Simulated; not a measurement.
# Mn4O8SrBa, PBE +U: a self-consistent calculation at fixed positions

Program: an electronic-structure code (development build), plane waves with its own PAW datasets. The cell is a known structure type with other elements put in, at an estimated volume. It was generated, and needn't be a real material.

## Input

Lengths are in Å, energies in eV and positions fractional. Keys for the starting density, mixing and convergence are left out.

```yaml
crystal:
  lattice:
    - [2.75103055, 4.76491948, 0.0]
    - [-2.75103055, 4.76491948, 0.0]
    - [0.0, 0.0, 8.16519588]
  atoms:
    - { symbol: Mn, position: [0.3333, 0.3334, 0.2293], spin: 4.5 }
    - { symbol: Mn, position: [0.3333, 0.3334, 0.7707], spin: -4.5 }
    - { symbol: Mn, position: [0.6667, 0.6666, 0.7707], spin: 4.5 }
    - { symbol: Mn, position: [0.6667, 0.6666, 0.2293], spin: -4.5 }
    - { symbol: O, position: [0.347, 0.653, 0.296] }
    - { symbol: O, position: [0.0, 0.347, 0.296] }
    - { symbol: O, position: [0.653, 0.0, 0.296] }
    - { symbol: O, position: [0.0, 0.653, 0.704] }
    - { symbol: O, position: [0.653, 0.347, 0.704] }
    - { symbol: O, position: [0.347, 0.0, 0.704] }
    - { symbol: O, position: [0.3333, 0.3334, 0.0] }
    - { symbol: O, position: [0.6667, 0.6666, 0.0] }
    - { symbol: Sr, position: [0.0, 0.0, 0.5] }
    - { symbol: Ba, position: [0.0, 0.0, 0.0] }
kpoints:
  mp_grid: { grid: [4, 4, 3], shift: [0.0, 0.0, 0.5] }
magnetization:
  spin_polarized: true
scf:
  occupations: { method: fermi_dirac, width: 0.0314 }
hamiltonian:
  pseudopotentials: { kind: paw }
  xc: pbe
  hubbard:
    projectors: all-electron-ortho-atomic
    sites: [{ species: Mn, l: d, u_eff: 2.95 }]
basis:
  ecutwfc: 420
```

## Result

- Free energy: -29629.4549 eV per cell, -2116.3896 eV per atom (its zero depends on the PAW datasets)
- Energy extrapolated to zero smearing: -29629.4454 eV per cell
- Valence electrons: 128
- k-points at the start of the run: 26 (the crystal's symmetry wasn't imposed)
- Spin: collinear
- Total spin moment of the cell: about -16.0 μB

Electrons near each atom are the smooth valence density's integral over a sphere (radii in Å: Mn 1.40, O 0.95, Sr 1.40, Ba 1.40). The spheres may overlap, only waves up to 11 Å⁻¹ are summed, and the values aren't ionic charges. The spin moments are the program's own, from other spheres that don't overlap.

| Atom | Electrons | Spin moment, μB |
|---|---|---|
| Mn 1 | 15.27 | -3.30 |
| Mn 2 | 15.27 | -3.30 |
| Mn 3 | 15.27 | -3.30 |
| Mn 4 | 15.27 | -3.30 |
| O 5 | 5.70 | 0.03 |
| O 6 | 5.70 | 0.03 |
| O 7 | 5.70 | 0.03 |
| O 8 | 5.70 | 0.03 |
| O 9 | 5.70 | 0.03 |
| O 10 | 5.70 | 0.03 |
| O 11 | 5.67 | 0.03 |
| O 12 | 5.67 | 0.03 |
| Sr 13 | 8.06 | -0.01 |
| Ba 14 | 7.30 | -0.01 |

Long-wave Fourier components of the smooth valence density, as its integral over the cell times exp(-iG·r), in electrons:

| h k l | d, Å | Re | Im |
|---|---|---|---|
| 0 0 1 | 8.165 | 8.60 | 0.00 |
| 0 1 0 | 4.765 | -19.0 | 0.00 |
| 1 0 0 | 4.765 | -18.9 | 0.00 |
| 1 1 0 | 4.765 | -18.9 | 0.00 |
| 0 1 1 | 4.115 | -8.91 | 0.00 |
| 0 1 -1 | 4.115 | -8.91 | 0.00 |
| 1 0 1 | 4.115 | -8.91 | 0.00 |
| 1 0 -1 | 4.115 | -8.91 | 0.00 |
| 1 1 1 | 4.115 | -8.91 | 0.00 |
| 1 1 -1 | 4.115 | -8.91 | 0.00 |
| 0 0 2 | 4.083 | -50.1 | 0.00 |
| 0 1 2 | 3.100 | 25.1 | 0.00 |
| 0 1 -2 | 3.100 | 25.1 | 0.00 |
| 1 0 2 | 3.100 | 25.1 | 0.00 |

This state isn't known to be the ground state.
